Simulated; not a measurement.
# AgIn, ωPBEh: a self-consistent calculation at fixed positions

Program: an electronic-structure code (development build), plane waves with its own PAW datasets. The cell is a known structure type with other elements put in, then strained and with its atoms displaced. It was generated, and needn't be a real material.

## Input

Lengths are in Å, energies in eV and positions fractional. Keys for the starting density, mixing and convergence are left out.

```yaml
crystal:
  lattice:
    - [-0.035031, 2.850905, 2.774185]
    - [2.823483, -0.061544, 2.800698]
    - [2.764592, 2.818527, -0.002653]
  atoms:
    - { symbol: Ag, position: [0.01957, 0.04746, 0.992943] }
    - { symbol: In, position: [0.494208, 0.409636, 0.579515] }
kpoints:
  mp_grid: { grid: [3, 3, 3], shift: [0, 0, 0] }
magnetization:
  spin_polarized: false
scf:
  occupations: { method: fermi_dirac }
hamiltonian:
  pseudopotentials: { kind: paw }
  xc: wpbeh
basis:
  ecutwfc: 420
```

## Result

The hybrid ran on the mesh above. Its free energy and density were then corrected to a 6×5×6 mesh, by adding the change that a PBE run showed between the two meshes.

- Free energy: -13188.9767 eV per cell, -6594.4884 eV per atom (its zero depends on the PAW datasets)
- Valence electrons: 32
- k-points at the start of the run: 14
- Spin: not polarised

Electrons near each atom are the smooth valence density's integral over a sphere (radii in Å: Ag 1.40, In 1.40). The spheres may overlap, only waves up to 11 Å⁻¹ are summed, and the values aren't ionic charges.

| Atom | Electrons |
|---|---|
| Ag 1 | 18.27 |
| In 2 | 11.58 |

Long-wave Fourier components of the smooth valence density, as its integral over the cell times exp(-iG·r), in electrons:

| h k l | d, Å | Re | Im |
|---|---|---|---|
| 0 1 0 | 3.314 | 6.02 | -8.42 |
| 1 0 0 | 3.272 | 5.22 | -1.95 |
| 0 0 1 | 3.224 | 6.25 | 4.46 |
| 1 1 1 | 3.220 | 4.38 | -5.75 |
| 1 0 1 | 2.864 | 18.6 | -4.16 |
| 0 1 1 | 2.810 | 18.6 | -2.54 |
| 1 1 0 | 2.789 | 16.6 | -0.93 |
| 1 -1 0 | 2.040 | 12.7 | -0.98 |
| 0 1 -1 | 2.008 | 10.2 | 1.36 |
| 2 1 1 | 1.988 | 11.9 | -3.32 |
| 1 2 1 | 1.988 | 10.1 | -2.25 |
| 1 1 2 | 1.974 | 12.1 | -4.49 |
| 1 0 -1 | 1.971 | 12.1 | 1.00 |
| 1 -1 1 | 1.742 | 4.65 | 4.79 |

This state isn't known to be the ground state.
